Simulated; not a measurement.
# BrO3H3, BLYP: a self-consistent calculation at fixed positions

Program: an electronic-structure code (development build), plane waves with its own PAW datasets. The system is an isolated atom, molecule or cluster in a periodic box.

## Input

Lengths are in Å, energies in eV and positions fractional. Keys for the starting density, mixing and convergence are left out.

```yaml
crystal:
  lattice:
    - [14.308362, 0.0, 0.0]
    - [0.0, 14.308362, 0.0]
    - [0.0, 0.0, 14.308362]
  atoms:
    - { symbol: Br, position: [0.5, 0.5, 0.5] }
    - { symbol: O, position: [0.634532178, 0.5, 0.5] }
    - { symbol: H, position: [0.663186751, 0.5, 0.561502497] }
    - { symbol: O, position: [0.432733911, 0.616508284, 0.5] }
    - { symbol: H, position: [0.418406624, 0.641323872, 0.561502497] }
    - { symbol: O, position: [0.432733911, 0.383491716, 0.5] }
    - { symbol: H, position: [0.418406624, 0.358676128, 0.561502497] }
kpoints:
  mp_grid: { grid: [1, 1, 1], shift: [0.0, 0.0, 0.0] }
magnetization:
  spin_polarized: false
scf:
  occupations: { method: cold, width: 0.0526 }
  lower_state_search: "off"
hamiltonian:
  pseudopotentials: { kind: paw }
  xc: blyp
basis:
  ecutwfc: 420
```

## Result

- Free energy: -4545.0186 eV per cell, -649.2884 eV per atom (its zero depends on the PAW datasets)
- Energy extrapolated to zero smearing: -4545.0186 eV per cell
- Valence electrons: 28
- k-points at the start of the run: 1
- Spin: not polarised

Electrons near each atom are the smooth valence density's integral over a sphere (radii in Å: Br 1.40, O 0.95, H 0.66). The spheres may overlap, only waves up to 11 Å⁻¹ are summed, and the values aren't ionic charges.

| Atom | Electrons |
|---|---|
| Br 1 | 6.38 |
| O 2 | 5.75 |
| H 3 | 1.04 |
| O 4 | 5.75 |
| H 5 | 1.04 |
| O 6 | 5.75 |
| H 7 | 1.04 |

Long-wave Fourier components of the smooth valence density, as its integral over the cell times exp(-iG·r), in electrons:

| h k l | d, Å | Re | Im |
|---|---|---|---|
| 0 0 1 | 14.308 | -27.2 | 0.78 |
| 0 1 0 | 14.308 | -23.6 | 0.00 |
| 1 0 0 | 14.308 | -23.6 | -0.54 |
| 0 1 1 | 10.117 | 22.9 | -0.60 |
| 0 1 -1 | 10.117 | 22.9 | 0.60 |
| 1 0 1 | 10.117 | 22.9 | -0.07 |
| 1 0 -1 | 10.117 | 22.9 | 1.13 |
| 1 1 0 | 10.117 | 19.7 | -1.01 |
| 1 -1 0 | 10.117 | 19.7 | -1.01 |
| 1 1 1 | 8.261 | -19.1 | 1.43 |
| 1 1 -1 | 8.261 | -19.2 | 0.54 |
| 1 -1 1 | 8.261 | -19.1 | 1.43 |
| 1 -1 -1 | 8.261 | -19.2 | 0.54 |
| 0 0 2 | 7.154 | 25.0 | -1.38 |

This state isn't known to be the ground state.
